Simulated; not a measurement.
# AgCd2Au, PBE: a self-consistent calculation at fixed positions

Program: an electronic-structure code (development build), plane waves with its own PAW datasets. The cell is disordered. It was generated, and needn't be a real material.

## Input

Lengths are in Å, energies in eV and positions fractional. Keys for the starting density, mixing and convergence are left out.

```yaml
crystal:
  lattice:
    - [3.836467, -0.515055, 0.300752]
    - [-0.277586, 4.785116, -0.02442]
    - [0.10148, 0.120165, 4.086855]
  atoms:
    - { symbol: Ag, position: [0.241389, 0.161801, 0.133391] }
    - { symbol: Cd, position: [0.718165, 0.260803, 0.581701] }
    - { symbol: Cd, position: [0.205612, 0.662328, 0.825462] }
    - { symbol: Au, position: [0.657734, 0.767793, 0.283842] }
kpoints:
  mp_grid: { grid: [5, 4, 5], shift: [0.0, 0.0, 0.0] }
magnetization:
  spin_polarized: false
scf:
  occupations: { method: fermi_dirac, width: 0.0721 }
  lower_state_search: "off"
hamiltonian:
  pseudopotentials: { kind: paw }
  xc: pbe
basis:
  ecutwfc: 420
```

## Result

- Free energy: -37248.1356 eV per cell, -9312.0339 eV per atom (its zero depends on the PAW datasets)
- Energy extrapolated to zero smearing: -37248.1225 eV per cell
- Valence electrons: 78
- k-points at the start of the run: 51
- Spin: not polarised

Electrons near each atom are the smooth valence density's integral over a sphere (radii in Å: Ag 1.40, Cd 1.40, Au 1.40). The spheres may overlap, only waves up to 11 Å⁻¹ are summed, and the values aren't ionic charges.

| Atom | Electrons |
|---|---|
| Ag 1 | 18.24 |
| Cd 2 | 18.92 |
| Cd 3 | 18.93 |
| Au 4 | 18.00 |

Long-wave Fourier components of the smooth valence density, as its integral over the cell times exp(-iG·r), in electrons:

| h k l | d, Å | Re | Im |
|---|---|---|---|
| 0 1 0 | 4.702 | 0.19 | -0.59 |
| 0 0 1 | 4.066 | 0.43 | -3.42 |
| 1 0 0 | 3.791 | -5.65 | -2.59 |
| 1 -1 0 | 3.277 | -5.94 | 1.68 |
| 0 1 1 | 3.142 | 1.69 | -5.90 |
| 0 1 -1 | 3.013 | 1.95 | 20.2 |
| 1 0 1 | 2.929 | 10.8 | -19.8 |
| 1 1 0 | 2.707 | 1.77 | -0.58 |
| 1 0 -1 | 2.639 | 0.70 | -32.0 |
| 1 -1 1 | 2.631 | 10.9 | -32.0 |
| 1 -1 -1 | 2.479 | 8.46 | 28.9 |
| 1 1 1 | 2.364 | -26.3 | 25.5 |
| 0 2 0 | 2.351 | -29.1 | -15.4 |
| 1 -2 0 | 2.197 | 25.0 | -3.71 |

This state isn't known to be the ground state.
